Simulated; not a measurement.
# PAgGa3, PBE: a self-consistent calculation at fixed positions

Program: an electronic-structure code (development build), plane waves with its own PAW datasets. The cell is a known structure type with other elements put in, then strained and with its atoms displaced. It was generated, and needn't be a real material.

## Input

Lengths are in Å, energies in eV and positions fractional. Keys for the starting density, mixing and convergence are left out.

```yaml
crystal:
  lattice:
    - [-0.010337, 3.993487, -0.01136]
    - [4.013948, -0.010337, -0.005084]
    - [2.008305, 2.006099, -5.140193]
  atoms:
    - { symbol: P, position: [0.115588, 0.120823, 0.765743] }
    - { symbol: Ag, position: [0.508923, 0.512057, 0.997702] }
    - { symbol: Ga, position: [0.80266, 0.362025, 0.307093] }
    - { symbol: Ga, position: [0.445692, 0.865956, 0.23055] }
    - { symbol: Ga, position: [0.709864, 0.700691, 0.567308] }
kpoints:
  mp_grid: { grid: [5, 5, 4], shift: [0.5, 0.0, 0.0] }
magnetization:
  spin_polarized: false
scf:
  occupations: { method: fermi_dirac }
  lower_state_search: "off"
hamiltonian:
  pseudopotentials: { kind: paw }
  xc: pbe
basis:
  ecutwfc: 420
```

## Result

- Free energy: -19691.7907 eV per cell, -3938.3581 eV per atom (its zero depends on the PAW datasets)
- Energy extrapolated to zero smearing: -19691.7565 eV per cell
- Valence electrons: 63
- k-points at the start of the run: 51
- Spin: not polarised

Electrons near each atom are the smooth valence density's integral over a sphere (radii in Å: P 1.39, Ag 1.40, Ga 1.40). The spheres may overlap, only waves up to 11 Å⁻¹ are summed, and the values aren't ionic charges.

| Atom | Electrons |
|---|---|
| P 1 | 4.06 |
| Ag 2 | 18.56 |
| Ga 3 | 12.35 |
| Ga 4 | 12.44 |
| Ga 5 | 12.47 |

Long-wave Fourier components of the smooth valence density, as its integral over the cell times exp(-iG·r), in electrons:

| h k l | d, Å | Re | Im |
|---|---|---|---|
| 0 0 1 | 5.132 | 3.82 | -13.3 |
| 0 1 1 | 3.741 | -10.2 | -4.39 |
| 0 1 0 | 3.735 | -15.4 | 8.77 |
| 1 0 1 | 3.729 | -10.9 | -4.99 |
| 1 0 0 | 3.715 | -21.1 | 15.0 |
| 1 -1 0 | 2.838 | 6.49 | 0.80 |
| 1 1 1 | 2.824 | 5.04 | 0.53 |
| 0 1 2 | 2.607 | -3.24 | 2.49 |
| 1 0 2 | 2.606 | -7.53 | 8.62 |
| 0 1 -1 | 2.600 | -3.94 | -2.65 |
| 1 0 -1 | 2.591 | -13.1 | -15.0 |
| 0 0 2 | 2.566 | 1.20 | -2.19 |
| 1 -1 1 | 2.486 | 6.47 | 20.6 |
| 1 -1 -1 | 2.481 | 3.96 | -16.3 |

This state isn't known to be the ground state.
